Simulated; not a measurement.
# Bi3Sn3Ca9, PBE: a self-consistent calculation at fixed positions

Program: an electronic-structure code (development build), plane waves with its own PAW datasets. The cell is a slab in vacuum. It was generated, and needn't be a real material.

## Input

Lengths are in Å, energies in eV and positions fractional. Keys for the starting density, mixing and convergence are left out.

```yaml
crystal:
  lattice:
    - [4.954422, 0.0, 0.0]
    - [0.084134, 5.237521, 0.0]
    - [0.0, 0.0, 29.84104363]
  atoms:
    - { symbol: Bi, position: [0.006035, 0.996952, 0.28707311] }
    - { symbol: Bi, position: [0.982709, 0.037546, 0.45561798] }
    - { symbol: Bi, position: [0.010251, 0.105685, 0.62947471] }
    - { symbol: Sn, position: [0.499135, 0.514848, 0.37134418] }
    - { symbol: Sn, position: [0.507624, 0.551387, 0.53900542] }
    - { symbol: Sn, position: [0.505302, 0.579838, 0.71392543] }
    - { symbol: Ca, position: [0.515622, 0.521966, 0.28484259] }
    - { symbol: Ca, position: [0.485385, 0.53525, 0.45405863] }
    - { symbol: Ca, position: [0.489929, 0.572852, 0.62918929] }
    - { symbol: Ca, position: [0.991217, 0.517775, 0.36800387] }
    - { symbol: Ca, position: [0.005238, 0.560861, 0.54200194] }
    - { symbol: Ca, position: [0.998752, 0.591617, 0.71356979] }
    - { symbol: Ca, position: [0.484308, 0.032707, 0.37025536] }
    - { symbol: Ca, position: [0.498838, 0.043915, 0.54141285] }
    - { symbol: Ca, position: [0.486893, 0.097744, 0.71515742] }
kpoints:
  mp_grid: { grid: [4, 4, 1], shift: [0.5, 0.0, 0.0] }
magnetization:
  spin_polarized: false
scf:
  occupations: { method: fermi_dirac }
  lower_state_search: "off"
hamiltonian:
  pseudopotentials: { kind: paw }
  xc: pbe
efield:
  axis: 3
  dipole_correction: true
basis:
  ecutwfc: 420
```

## Result

- Free energy: -71607.5154 eV per cell, -4773.8344 eV per atom (its zero depends on the PAW datasets)
- Energy extrapolated to zero smearing: -71607.3799 eV per cell
- Valence electrons: 177
- k-points at the start of the run: 8
- Spin: not polarised

Electrons near each atom are the smooth valence density's integral over a sphere (radii in Å: Bi 1.40, Sn 1.40, Ca 1.40). The spheres may overlap, only waves up to 11 Å⁻¹ are summed, and the values aren't ionic charges.

| Atom | Electrons |
|---|---|
| Bi 1 | 12.86 |
| Bi 2 | 12.87 |
| Bi 3 | 12.89 |
| Sn 4 | 13.07 |
| Sn 5 | 13.02 |
| Sn 6 | 12.94 |
| Ca 7 | 8.51 |
| Ca 8 | 8.82 |
| Ca 9 | 8.71 |
| Ca 10 | 8.86 |
| Ca 11 | 8.85 |
| Ca 12 | 8.83 |
| Ca 13 | 8.71 |
| Ca 14 | 8.69 |
| Ca 15 | 8.69 |

Long-wave Fourier components of the smooth valence density, as its integral over the cell times exp(-iG·r), in electrons:

| h k l | d, Å | Re | Im |
|---|---|---|---|
| 0 0 1 | 29.841 | -110 | 3.73 |
| 0 0 2 | 14.921 | -5.55 | 1.91 |
| 0 0 3 | 9.947 | 38.7 | -7.42 |
| 0 0 4 | 7.460 | 5.47 | -0.83 |
| 0 0 5 | 5.968 | -27.1 | 16.9 |
| 0 1 0 | 5.237 | -22.4 | 6.60 |
| 0 1 1 | 5.159 | 12.0 | -10.2 |
| 0 1 -1 | 5.159 | 16.6 | 5.42 |
| 0 0 6 | 4.973 | -2.63 | -22.1 |
| 1 0 0 | 4.954 | -22.3 | -0.72 |
| 0 1 2 | 4.942 | 0.41 | -2.99 |
| 0 1 -2 | 4.942 | -0.18 | -2.44 |
| 1 0 1 | 4.887 | 15.1 | -7.63 |
| 1 0 -1 | 4.887 | 12.8 | 8.30 |

This state isn't known to be the ground state.
